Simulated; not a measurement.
# YSi2Mg2, PBE: a self-consistent calculation at fixed positions

Program: an electronic-structure code (development build), plane waves with its own PAW datasets. The cell is a known structure type with other elements put in, then strained and with its atoms displaced. It was generated, and needn't be a real material.

## Input

Lengths are in Å, energies in eV and positions fractional. Keys for the starting density, mixing and convergence are left out.

```yaml
crystal:
  lattice:
    - [0.003948, 4.143368, -0.008044]
    - [4.174138, 0.003948, 0.009779]
    - [2.077511, 2.083144, -4.866403]
  atoms:
    - { symbol: "Y", position: [0.966842, 0.044219, 0.949102] }
    - { symbol: Si, position: [0.411275, 0.342155, 0.292977] }
    - { symbol: Si, position: [0.489628, 0.592924, 0.785406] }
    - { symbol: Mg, position: [0.789487, 0.174795, 0.512818] }
    - { symbol: Mg, position: [0.270974, 0.769192, 0.471284] }
kpoints:
  mp_grid: { grid: [5, 5, 4], shift: [0.0, 0.5, 0.5] }
magnetization:
  spin_polarized: false
scf:
  occupations: { method: fermi_dirac }
  lower_state_search: "off"
hamiltonian:
  pseudopotentials: { kind: paw }
  xc: pbe
basis:
  ecutwfc: 420
```

## Result

- Free energy: -8965.8834 eV per cell, -1793.1767 eV per atom (its zero depends on the PAW datasets)
- Energy extrapolated to zero smearing: -8965.8481 eV per cell
- Valence electrons: 39
- k-points at the start of the run: 50
- Spin: not polarised

Electrons near each atom are the smooth valence density's integral over a sphere (radii in Å: Y 1.40, Si 1.40, Mg 1.40). The spheres may overlap, only waves up to 11 Å⁻¹ are summed, and the values aren't ionic charges.

| Atom | Electrons |
|---|---|
| Y 1 | 9.01 |
| Si 2 | 3.73 |
| Si 3 | 3.59 |
| Mg 4 | 9.67 |
| Mg 5 | 9.82 |

Long-wave Fourier components of the smooth valence density, as its integral over the cell times exp(-iG·r), in electrons:

| h k l | d, Å | Re | Im |
|---|---|---|---|
| 0 0 1 | 4.867 | -9.50 | 1.70 |
| 0 1 0 | 3.843 | 8.40 | -1.61 |
| 0 1 1 | 3.830 | 1.49 | -0.20 |
| 1 0 1 | 3.818 | 2.07 | 3.77 |
| 1 0 0 | 3.807 | 3.88 | 0.06 |
| 1 1 1 | 2.943 | -7.35 | 1.25 |
| 1 -1 0 | 2.938 | -6.07 | 7.35 |
| 0 1 -1 | 2.568 | -0.99 | -2.67 |
| 1 0 2 | 2.559 | 8.25 | 2.61 |
| 0 1 2 | 2.556 | 5.42 | 1.36 |
| 1 0 -1 | 2.550 | 5.46 | -0.50 |
| 1 -1 1 | 2.522 | 13.2 | -0.52 |
| 1 1 0 | 2.519 | 17.3 | -0.19 |
| 1 1 2 | 2.518 | 15.8 | 3.29 |

This state isn't known to be the ground state.
